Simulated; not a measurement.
# Ni2La4O8, a composed functional: a self-consistent calculation at fixed positions

Program: an electronic-structure code (development build), plane waves with its own PAW datasets. The cell is a known structure type with other elements put in, at an estimated volume. It was generated, and needn't be a real material.

## Input

Lengths are in Å, energies in eV and positions fractional. Keys for the starting density, mixing and convergence are left out.

```yaml
crystal:
  lattice:
    - [-5.40632293, 0.0, 0.0]
    - [0.0, -5.60772027, 0.0]
    - [2.70316146, 0.0, 6.08858591]
  atoms:
    - { symbol: Ni, position: [0.0, 0.0, 0.0] }
    - { symbol: Ni, position: [0.5, 0.5, 0.0] }
    - { symbol: La, position: [0.3632, 0.015, 0.7264] }
    - { symbol: La, position: [0.8632, 0.485, 0.7264] }
    - { symbol: La, position: [0.6368, 0.985, 0.2736] }
    - { symbol: La, position: [0.1368, 0.515, 0.2736] }
    - { symbol: O, position: [0.7321, 0.75, 0.9642] }
    - { symbol: O, position: [0.7679, 0.25, 0.0358] }
    - { symbol: O, position: [0.2679, 0.25, 0.0358] }
    - { symbol: O, position: [0.2321, 0.75, 0.9642] }
    - { symbol: O, position: [0.1794, 0.937, 0.3588] }
    - { symbol: O, position: [0.6794, 0.563, 0.3588] }
    - { symbol: O, position: [0.8206, 0.063, 0.6412] }
    - { symbol: O, position: [0.3206, 0.437, 0.6412] }
kpoints:
  mp_grid: { grid: [4, 3, 3], shift: [0.5, 0.5, 0.0] }
magnetization:
  spin_polarized: false
scf:
  occupations: { method: fermi_dirac, width: 0.0402 }
  lower_state_search: "off"
hamiltonian:
  pseudopotentials: { kind: paw }
  xc: { exchange: rpbe, correlation: pbe }
basis:
  ecutwfc: 420
```

## Result

- Free energy: -41297.0755 eV per cell, -2949.7911 eV per atom (its zero depends on the PAW datasets)
- Energy extrapolated to zero smearing: -41297.0637 eV per cell
- Valence electrons: 128
- k-points at the start of the run: 12
- Spin: not polarised

Electrons near each atom are the smooth valence density's integral over a sphere (radii in Å: Ni 1.38, La 1.40, O 0.95). The spheres may overlap, only waves up to 11 Å⁻¹ are summed, and the values aren't ionic charges.

| Atom | Electrons |
|---|---|
| Ni 1 | 18.19 |
| Ni 2 | 18.19 |
| La 3 | 8.33 |
| La 4 | 8.33 |
| La 5 | 8.33 |
| La 6 | 8.33 |
| O 7 | 5.74 |
| O 8 | 5.74 |
| O 9 | 5.74 |
| O 10 | 5.74 |
| O 11 | 5.66 |
| O 12 | 5.66 |
| O 13 | 5.66 |
| O 14 | 5.66 |

Long-wave Fourier components of the smooth valence density, as its integral over the cell times exp(-iG·r), in electrons:

| h k l | d, Å | Re | Im |
|---|---|---|---|
| 0 0 1 | 6.089 | 36.1 | 0.00 |
| 0 1 1 | 4.125 | 3.98 | 0.00 |
| 0 1 -1 | 4.125 | -3.98 | 0.00 |
| 1 1 -1 | 3.707 | 23.2 | 0.00 |
| 1 -1 -1 | 3.707 | 23.2 | 0.00 |
| 1 1 0 | 3.707 | 23.2 | 0.00 |
| 1 -1 0 | 3.707 | 23.2 | 0.00 |
| 0 0 2 | 3.044 | 24.1 | 0.00 |
| 1 1 1 | 2.809 | 22.8 | 0.00 |
| 1 1 -2 | 2.809 | 22.8 | 0.00 |
| 1 -1 1 | 2.809 | 22.8 | 0.00 |
| 1 -1 -2 | 2.809 | 22.8 | 0.00 |
| 0 2 0 | 2.804 | 35.4 | 0.00 |
| 2 0 -1 | 2.703 | 39.4 | 0.00 |

This state isn't known to be the ground state.
